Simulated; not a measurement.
# RhFe, HSE06: a self-consistent calculation at fixed positions

Program: an electronic-structure code (development build), plane waves with its own PAW datasets. The cell is a known structure type with other elements put in, at an estimated volume. It was generated, and needn't be a real material.

## Input

Lengths are in Å, energies in eV and positions fractional. Keys for the starting density, mixing and convergence are left out.

```yaml
crystal:
  lattice:
    - [2.796964, 0.0, 0.0]
    - [0.0, 2.796964, 0.0]
    - [0.0, 0.0, 2.796964]
  atoms:
    - { symbol: Rh, position: [0.5, 0.5, 0.5], spin: 1.0 }
    - { symbol: Fe, position: [0.0, 0.0, 0.0], spin: -4.0 }
kpoints:
  mp_grid: { grid: [6, 6, 6], shift: [0, 0, 0] }
magnetization:
  spin_polarized: true
scf:
  occupations: { method: fermi_dirac }
hamiltonian:
  pseudopotentials: { kind: paw }
  xc: hse06
basis:
  ecutwfc: 420
```

## Result

- Free energy: -10883.8178 eV per cell, -5441.9089 eV per atom (its zero depends on the PAW datasets)
- Energy extrapolated to zero smearing: -10883.8061 eV per cell
- Valence electrons: 33
- k-points at the start of the run: 20
- Spin: collinear
- Total spin moment of the cell: about -4.5 μB

Electrons near each atom are the smooth valence density's integral over a sphere (radii in Å: Rh 1.40, Fe 1.40). The spheres may overlap, only waves up to 11 Å⁻¹ are summed, and the values aren't ionic charges. The spin moments are the program's own, from other spheres that don't overlap.

| Atom | Electrons | Spin moment, μB |
|---|---|---|
| Rh 1 | 17.04 | -1.07 |
| Fe 2 | 16.43 | -3.50 |

Long-wave Fourier components of the smooth valence density, as its integral over the cell times exp(-iG·r), in electrons:

| h k l | d, Å | Re | Im |
|---|---|---|---|
| 0 0 1 | 2.797 | 0.81 | 0.00 |
| 0 1 0 | 2.797 | 0.81 | 0.00 |
| 1 0 0 | 2.797 | 0.81 | 0.00 |
| 0 1 1 | 1.978 | 14.8 | 0.00 |
| 0 1 -1 | 1.978 | 14.8 | 0.00 |
| 1 0 1 | 1.978 | 14.8 | 0.00 |
| 1 0 -1 | 1.978 | 14.8 | 0.00 |
| 1 1 0 | 1.978 | 14.8 | 0.00 |
| 1 -1 0 | 1.978 | 14.8 | 0.00 |
| 1 1 1 | 1.615 | 2.10 | 0.00 |
| 1 1 -1 | 1.615 | 2.10 | 0.00 |
| 1 -1 1 | 1.615 | 2.10 | 0.00 |
| 1 -1 -1 | 1.615 | 2.10 | 0.00 |
| 0 0 2 | 1.399 | 8.40 | 0.00 |

This state isn't known to be the ground state.
